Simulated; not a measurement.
# Sn4Cu4Gd3, BLYP +U: a self-consistent calculation at fixed positions

Program: an electronic-structure code (development build), plane waves with its own PAW datasets. The cell matches entry 1525307 of the Crystallography Open Database, at 1.019 times its volume per atom.

## Input

Lengths are in Å, energies in eV and positions fractional. Keys for the starting density, mixing and convergence are left out.

```yaml
crystal:
  lattice:
    - [-7.41501211, 3.49492258, 2.25112059]
    - [7.41501211, -3.49492258, 2.25112059]
    - [7.41501211, 3.49492258, -2.25112059]
  atoms:
    - { symbol: Sn, position: [0.701, 0.5, 0.201] }
    - { symbol: Sn, position: [0.299, 0.5, 0.799] }
    - { symbol: Cu, position: [0.186, 0.327, 0.513] }
    - { symbol: Cu, position: [0.814, 0.673, 0.487] }
    - { symbol: Cu, position: [0.814, 0.327, 0.141] }
    - { symbol: Cu, position: [0.186, 0.673, 0.859] }
    - { symbol: Gd, position: [0.5, 0.0, 0.5] }
    - { symbol: Gd, position: [0.0, 0.129, 0.129] }
    - { symbol: Gd, position: [0.0, 0.871, 0.871] }
    - { symbol: Sn, position: [0.5, 0.215, 0.715] }
    - { symbol: Sn, position: [0.5, 0.785, 0.285] }
kpoints:
  mp_grid: { grid: [5, 4, 3], shift: [0.0, 0.0, 0.5] }
magnetization:
  spin_polarized: false
scf:
  occupations: { method: fermi_dirac }
hamiltonian:
  pseudopotentials: { kind: paw }
  xc: blyp
  hubbard:
    projectors: all-electron-ortho-atomic
    sites:
      - { species: Cu, l: d, u: 3.56, j: 0.57 }
      - { species: Gd, l: f, u: 6.67, j: 0.51 }
basis:
  ecutwfc: 420
```

## Result

- Free energy: -78741.8285 eV per cell, -7158.3480 eV per atom (its zero depends on the PAW datasets)
- Energy extrapolated to zero smearing: -78741.7260 eV per cell
- Valence electrons: 186
- k-points at the start of the run: 31
- Spin: not polarised

Electrons near each atom are the smooth valence density's integral over a sphere (radii in Å: Sn 1.40, Cu 1.40, Gd 1.40). The spheres may overlap, only waves up to 11 Å⁻¹ are summed, and the values aren't ionic charges.

| Atom | Electrons |
|---|---|
| Sn 1 | 12.54 |
| Sn 2 | 12.54 |
| Cu 3 | 18.56 |
| Cu 4 | 18.56 |
| Cu 5 | 18.56 |
| Cu 6 | 18.56 |
| Gd 7 | 16.04 |
| Gd 8 | 16.03 |
| Gd 9 | 16.03 |
| Sn 10 | 12.45 |
| Sn 11 | 12.45 |

Eigenvalues of the Hubbard occupation matrices (for one spin):

- Cu 3 3d: 0.97 0.98 0.98 0.99 0.99
- Cu 4 3d: 0.97 0.98 0.98 0.99 0.99
- Cu 5 3d: 0.97 0.98 0.98 0.99 0.99
- Cu 6 3d: 0.97 0.98 0.98 0.99 0.99
- Gd 7 4f: 0.00 0.00 0.00 0.98 0.98 0.98 0.99
- Gd 8 4f: 0.00 0.00 0.00 0.98 0.98 0.98 0.99
- Gd 9 4f: 0.00 0.00 0.00 0.98 0.98 0.98 0.99

Long-wave Fourier components of the smooth valence density, as its integral over the cell times exp(-iG·r), in electrons:

| h k l | d, Å | Re | Im |
|---|---|---|---|
| 1 -1 -1 | 7.415 | -24.1 | 0.00 |
| 0 0 1 | 6.323 | -4.97 | 0.00 |
| 1 -1 0 | 6.323 | -4.97 | 0.00 |
| 0 1 0 | 4.308 | -15.2 | 0.00 |
| 1 0 -1 | 4.308 | -15.2 | 0.00 |
| 1 -1 -2 | 4.036 | 11.1 | 0.00 |
| 2 -2 -1 | 4.036 | 11.1 | 0.00 |
| 0 1 -1 | 3.785 | 12.2 | 0.00 |
| 1 0 0 | 3.785 | 12.2 | 0.00 |
| 2 -2 -2 | 3.708 | -3.36 | 0.00 |
| 1 -1 1 | 3.495 | -4.00 | 0.00 |
| 0 1 1 | 3.371 | -15.6 | 0.00 |
| 1 0 -2 | 3.371 | -15.6 | 0.00 |
| 1 -2 0 | 3.371 | -15.6 | 0.00 |

This state isn't known to be the ground state.
